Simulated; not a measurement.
# MoNi, PBE: a self-consistent calculation at fixed positions

Program: an electronic-structure code (development build), plane waves with its own PAW datasets. The system is an isolated atom, molecule or cluster in a periodic box.

## Input

Lengths are in Å, energies in eV and positions fractional. Keys for the starting density, mixing and convergence are left out.

```yaml
crystal:
  lattice:
    - [11.580809, 0.0, 0.0]
    - [0.0, 11.190857, 0.0]
    - [0.0, 0.0, 11.968743]
  atoms:
    - { symbol: Mo, position: [0.567837114, 0.554731457, 0.582001506], spin: 6.0 }
    - { symbol: Ni, position: [0.432162886, 0.445268543, 0.417998494], spin: 2.0 }
kpoints:
  mp_grid: { grid: [1, 1, 1], shift: [0.0, 0.0, 0.0] }
magnetization:
  spin_polarized: true
scf:
  occupations: { method: fermi_dirac }
hamiltonian:
  pseudopotentials: { kind: paw }
  xc: pbe
basis:
  ecutwfc: 420
```

## Result

- Free energy: -10786.3463 eV per cell, -5393.1731 eV per atom (its zero depends on the PAW datasets)
- Energy extrapolated to zero smearing: -10786.2649 eV per cell
- Valence electrons: 32
- k-points at the start of the run: 1
- Spin: collinear
- Total spin moment of the cell: about 4.0 μB

Electrons near each atom are the smooth valence density's integral over a sphere (radii in Å: Mo 1.40, Ni 1.38). The spheres may overlap, only waves up to 11 Å⁻¹ are summed, and the values aren't ionic charges. The spin moments are the program's own, from other spheres that don't overlap.

| Atom | Electrons | Spin moment, μB |
|---|---|---|
| Mo 1 | 12.20 | 3.63 |
| Ni 2 | 16.93 | -1.06 |

Long-wave Fourier components of the smooth valence density, as its integral over the cell times exp(-iG·r), in electrons:

| h k l | d, Å | Re | Im |
|---|---|---|---|
| 0 0 1 | 11.969 | -27.0 | -2.18 |
| 1 0 0 | 11.581 | -28.2 | -1.83 |
| 0 1 0 | 11.191 | -29.1 | -1.50 |
| 1 0 1 | 8.323 | 17.9 | 3.72 |
| 1 0 -1 | 8.323 | 29.8 | -0.41 |
| 0 1 1 | 8.174 | 19.7 | 3.49 |
| 0 1 -1 | 8.174 | 29.4 | -0.79 |
| 1 1 0 | 8.047 | 21.6 | 3.22 |
| 1 -1 0 | 8.047 | 29.7 | 0.38 |
| 1 1 1 | 6.678 | -8.46 | -4.58 |
| 1 1 -1 | 6.678 | -28.0 | -1.20 |
| 1 -1 1 | 6.678 | -24.0 | -2.68 |
| 1 -1 -1 | 6.678 | -26.3 | 2.00 |
| 0 0 2 | 5.984 | 14.8 | 4.18 |

This state isn't known to be the ground state.
